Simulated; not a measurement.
# Rh6La4, PBE: a self-consistent calculation at fixed positions

Program: an electronic-structure code (development build), plane waves with its own PAW datasets. The cell is a known structure type with other elements put in, then strained and with its atoms displaced. It was generated, and needn't be a real material.

## Input

Lengths are in Å, energies in eV and positions fractional. Keys for the starting density, mixing and convergence are left out.

```yaml
crystal:
  lattice:
    - [5.233452, 0.186213, 0.001321]
    - [2.439543, -5.088145, -0.089948]
    - [-0.002043, -0.14725, -7.9219]
  atoms:
    - { symbol: Rh, position: [0.679291, 0.13248, 0.737424] }
    - { symbol: Rh, position: [0.775976, 0.859703, 0.241777] }
    - { symbol: Rh, position: [0.342931, 0.830289, 0.271887] }
    - { symbol: Rh, position: [0.101083, 0.175407, 0.752678] }
    - { symbol: Rh, position: [0.979698, 0.01685, 0.991879] }
    - { symbol: Rh, position: [0.485711, 0.009319, 0.493226] }
    - { symbol: La, position: [0.674561, 0.704793, 0.927816] }
    - { symbol: La, position: [0.827949, 0.314553, 0.397092] }
    - { symbol: La, position: [0.341755, 0.320665, 0.101896] }
    - { symbol: La, position: [0.148957, 0.685823, 0.580473] }
kpoints:
  mp_grid: { grid: [4, 4, 3], shift: [0.0, 0.0, 0.5] }
magnetization:
  spin_polarized: false
scf:
  occupations: { method: fermi_dirac }
  lower_state_search: "off"
hamiltonian:
  pseudopotentials: { kind: paw }
  xc: pbe
basis:
  ecutwfc: 420
```

## Result

- Free energy: -63420.9068 eV per cell, -6342.0907 eV per atom (its zero depends on the PAW datasets)
- Energy extrapolated to zero smearing: -63420.7574 eV per cell
- Valence electrons: 146
- k-points at the start of the run: 26
- Spin: not polarised

Electrons near each atom are the smooth valence density's integral over a sphere (radii in Å: Rh 1.40, La 1.40). The spheres may overlap, only waves up to 11 Å⁻¹ are summed, and the values aren't ionic charges.

| Atom | Electrons |
|---|---|
| Rh 1 | 16.62 |
| Rh 2 | 16.65 |
| Rh 3 | 16.63 |
| Rh 4 | 16.59 |
| Rh 5 | 16.57 |
| Rh 6 | 16.57 |
| La 7 | 8.38 |
| La 8 | 8.34 |
| La 9 | 8.31 |
| La 10 | 8.31 |

Long-wave Fourier components of the smooth valence density, as its integral over the cell times exp(-iG·r), in electrons:

| h k l | d, Å | Re | Im |
|---|---|---|---|
| 0 0 1 | 7.918 | -2.09 | -2.34 |
| 0 1 0 | 5.169 | 50.0 | -1.71 |
| 1 0 0 | 4.799 | 0.20 | 8.00 |
| 1 1 0 | 4.537 | -0.53 | -1.10 |
| 0 1 1 | 4.402 | 30.9 | 0.76 |
| 0 1 -1 | 4.259 | -32.1 | -2.03 |
| 1 0 -1 | 4.133 | 19.1 | -7.28 |
| 1 0 1 | 4.076 | 15.2 | 16.8 |
| 1 1 1 | 3.966 | 10.9 | 6.84 |
| 0 0 2 | 3.959 | -15.2 | 2.66 |
| 1 1 -1 | 3.908 | 13.4 | -4.35 |
| 0 1 2 | 3.199 | -7.61 | 3.25 |
| 0 1 -2 | 3.090 | -2.66 | -1.67 |
| 1 0 -2 | 3.078 | 7.19 | -4.12 |

This state isn't known to be the ground state.
